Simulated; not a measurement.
# FeSnAg2Se4, r2SCAN: a self-consistent calculation at fixed positions

Program: an electronic-structure code (development build), plane waves with its own PAW datasets. The cell is a known structure type with other elements put in, at an estimated volume. It was generated, and needn't be a real material.

## Input

Lengths are in Å, energies in eV and positions fractional. Keys for the starting density, mixing and convergence are left out.

```yaml
crystal:
  lattice:
    - [0.0, 5.895941, 0.0]
    - [5.895941, 0.0, 0.0]
    - [2.947971, 2.947971, -5.628878]
  atoms:
    - { symbol: Fe, position: [0.0, 0.0, 0.0] }
    - { symbol: Sn, position: [0.5, 0.5, 0.0] }
    - { symbol: Ag, position: [0.25, 0.75, 0.5] }
    - { symbol: Ag, position: [0.75, 0.25, 0.5] }
    - { symbol: Se, position: [0.377, 0.377, 0.736] }
    - { symbol: Se, position: [0.623, 0.113, 0.264] }
    - { symbol: Se, position: [0.887, 0.887, 0.736] }
    - { symbol: Se, position: [0.113, 0.623, 0.264] }
kpoints:
  mp_grid: { grid: [4, 4, 3], shift: [0.0, 0.0, 0.0] }
magnetization:
  spin_polarized: false
scf:
  occupations: { method: gaussian, width: 0.013 }
  lower_state_search: "off"
hamiltonian:
  pseudopotentials: { kind: paw }
  xc: r2scan
basis:
  ecutwfc: 500
```

## Result

- Free energy: -47644.0947 eV per cell, -5955.5118 eV per atom (its zero depends on the PAW datasets)
- Energy extrapolated to zero smearing: -47644.0945 eV per cell
- Valence electrons: 132
- k-points at the start of the run: 17
- Spin: not polarised

Electrons near each atom are the smooth valence density's integral over a sphere (radii in Å: Fe 1.40, Sn 1.40, Ag 1.40, Se 1.40). The spheres may overlap, only waves up to 11 Å⁻¹ are summed, and the values aren't ionic charges.

| Atom | Electrons |
|---|---|
| Fe 1 | 15.28 |
| Sn 2 | 12.25 |
| Ag 3 | 18.32 |
| Ag 4 | 18.32 |
| Se 5 | 15.17 |
| Se 6 | 15.17 |
| Se 7 | 15.17 |
| Se 8 | 15.17 |

Long-wave Fourier components of the smooth valence density, as its integral over the cell times exp(-iG·r), in electrons:

| h k l | d, Å | Re | Im |
|---|---|---|---|
| 0 0 1 | 5.629 | -12.5 | 0.00 |
| 0 1 0 | 5.223 | 4.04 | 0.00 |
| 1 0 0 | 5.223 | 4.04 | 0.00 |
| 0 1 1 | 5.223 | 4.04 | 0.01 |
| 1 0 1 | 5.223 | 4.04 | 0.01 |
| 1 1 1 | 4.169 | -7.07 | 0.00 |
| 1 -1 0 | 4.169 | -7.07 | 0.00 |
| 1 -1 1 | 3.350 | 48.0 | 46.3 |
| 1 -1 -1 | 3.350 | 48.0 | -46.3 |
| 1 1 0 | 3.350 | 48.0 | 46.3 |
| 1 1 2 | 3.350 | 48.1 | -46.3 |
| 0 1 2 | 3.166 | 2.20 | 0.01 |
| 0 1 -1 | 3.166 | 2.19 | -0.01 |
| 1 0 2 | 3.166 | 2.20 | 0.01 |

This state isn't known to be the ground state.
